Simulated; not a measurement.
# O4BrLuBi2, a composed functional: a self-consistent calculation at fixed positions

Program: an electronic-structure code (development build), plane waves with its own PAW datasets. The cell is a known structure type with other elements put in, at an estimated volume. It was generated, and needn't be a real material.

## Input

Lengths are in Å, energies in eV and positions fractional. Keys for the starting density, mixing and convergence are left out.

```yaml
crystal:
  lattice:
    - [3.876468, 0.0, 0.0]
    - [0.0, 3.876468, 0.0]
    - [0.0, 0.0, 9.126486]
  atoms:
    - { symbol: O, position: [0.5, 0.0, 0.847] }
    - { symbol: O, position: [0.0, 0.5, 0.847] }
    - { symbol: O, position: [0.5, 0.0, 0.153] }
    - { symbol: O, position: [0.0, 0.5, 0.153] }
    - { symbol: Br, position: [0.0, 0.0, 0.5] }
    - { symbol: Lu, position: [0.0, 0.0, 0.0] }
    - { symbol: Bi, position: [0.5, 0.5, 0.7265] }
    - { symbol: Bi, position: [0.5, 0.5, 0.2735] }
kpoints:
  mp_grid: { grid: [3, 3, 1], shift: [0, 0, 0] }
magnetization:
  spin_polarized: false
scf:
  occupations: { method: fermi_dirac }
hamiltonian:
  pseudopotentials: { kind: paw }
  xc:
    exchange: pbe
    correlation: pbe
    exx: { coeff: 0.317, omega: 0.285 }
basis:
  ecutwfc: 420
```

## Result

The hybrid ran on the mesh above. Its free energy and density were then corrected to a 5×5×2 mesh, by adding the change that a PBE run showed between the two meshes.

- Free energy: -44594.4124 eV per cell, -5574.3015 eV per atom (its zero depends on the PAW datasets)
- Valence electrons: 86
- k-points at the start of the run: 3
- Spin: not polarised

Electrons near each atom are the smooth valence density's integral over a sphere (radii in Å: O 0.95, Br 1.40, Lu 1.40, Bi 1.40). The spheres may overlap, only waves up to 11 Å⁻¹ are summed, and the values aren't ionic charges.

| Atom | Electrons |
|---|---|
| O 1 | 5.74 |
| O 2 | 5.74 |
| O 3 | 5.74 |
| O 4 | 5.74 |
| Br 5 | 6.11 |
| Lu 6 | 22.79 |
| Bi 7 | 12.70 |
| Bi 8 | 12.70 |

Long-wave Fourier components of the smooth valence density, as its integral over the cell times exp(-iG·r), in electrons:

| h k l | d, Å | Re | Im |
|---|---|---|---|
| 0 0 1 | 9.127 | 26.7 | 0.00 |
| 0 0 2 | 4.563 | -2.70 | 0.00 |
| 0 1 0 | 3.877 | 4.19 | 0.00 |
| 1 0 0 | 3.877 | 4.19 | 0.00 |
| 0 1 1 | 3.568 | 17.8 | 0.00 |
| 0 1 -1 | 3.568 | 17.8 | 0.00 |
| 1 0 1 | 3.568 | 17.8 | 0.00 |
| 1 0 -1 | 3.568 | 17.8 | 0.00 |
| 0 0 3 | 3.042 | 3.45 | 0.00 |
| 0 1 2 | 2.954 | 34.6 | 0.00 |
| 0 1 -2 | 2.954 | 34.6 | 0.00 |
| 1 0 2 | 2.954 | 34.6 | 0.00 |
| 1 0 -2 | 2.954 | 34.6 | 0.00 |
| 1 1 0 | 2.741 | 15.7 | 0.00 |

This state isn't known to be the ground state.
